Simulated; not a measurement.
# Sb2ZnSe4, PBE: a self-consistent calculation at fixed positions

Program: an electronic-structure code (development build), plane waves with its own PAW datasets. The cell is disordered. It was generated, and needn't be a real material.

## Input

Lengths are in Å, energies in eV and positions fractional. Keys for the starting density, mixing and convergence are left out.

```yaml
crystal:
  lattice:
    - [6.739687, -0.96602, -0.75427]
    - [-0.866929, 5.801282, 0.224566]
    - [-0.643094, -1.184022, 5.772869]
  atoms:
    - { symbol: Sb, position: [0.410622, 0.051045, 0.702924] }
    - { symbol: Sb, position: [0.75176, 0.621038, 0.897728] }
    - { symbol: Zn, position: [0.719299, 0.955329, 0.36883] }
    - { symbol: Se, position: [0.364697, 0.499385, 0.441465] }
    - { symbol: Se, position: [0.912701, 0.518057, 0.422307] }
    - { symbol: Se, position: [0.026214, 0.216705, 0.858153] }
    - { symbol: Se, position: [0.24668, 0.870265, 0.141931] }
kpoints:
  mp_grid: { grid: [3, 4, 3], shift: [0.5, 0.0, 0.0] }
magnetization:
  spin_polarized: false
scf:
  occupations: { method: fermi_dirac }
  lower_state_search: "off"
hamiltonian:
  pseudopotentials: { kind: paw }
  xc: pbe
basis:
  ecutwfc: 420
```

## Result

- Free energy: -38161.0846 eV per cell, -5451.5835 eV per atom (its zero depends on the PAW datasets)
- Energy extrapolated to zero smearing: -38160.9829 eV per cell
- Valence electrons: 106
- k-points at the start of the run: 19
- Spin: not polarised

Electrons near each atom are the smooth valence density's integral over a sphere (radii in Å: Sb 1.40, Zn 1.40, Se 1.40). The spheres may overlap, only waves up to 11 Å⁻¹ are summed, and the values aren't ionic charges.

| Atom | Electrons |
|---|---|
| Sb 1 | 12.72 |
| Sb 2 | 12.71 |
| Zn 3 | 10.75 |
| Se 4 | 14.63 |
| Se 5 | 14.62 |
| Se 6 | 14.60 |
| Se 7 | 14.64 |

Long-wave Fourier components of the smooth valence density, as its integral over the cell times exp(-iG·r), in electrons:

| h k l | d, Å | Re | Im |
|---|---|---|---|
| 1 0 0 | 6.366 | 4.59 | -3.53 |
| 0 0 1 | 5.695 | -8.74 | -0.07 |
| 0 1 0 | 5.494 | -2.59 | 5.50 |
| 1 -1 0 | 5.048 | -5.02 | -2.71 |
| 1 0 -1 | 4.864 | 13.9 | -2.22 |
| 0 1 -1 | 4.449 | -3.81 | -2.27 |
| 1 0 1 | 3.814 | 7.47 | -2.08 |
| 1 -1 1 | 3.783 | 8.31 | -0.84 |
| 1 -1 -1 | 3.772 | 2.15 | -19.4 |
| 1 1 0 | 3.619 | -14.4 | -17.6 |
| 0 1 1 | 3.594 | 31.2 | 5.36 |
| 1 1 -1 | 3.524 | -8.05 | -12.4 |
| 2 -1 0 | 3.250 | -5.41 | 10.4 |
| 2 0 0 | 3.183 | -10.1 | 22.3 |

This state isn't known to be the ground state.
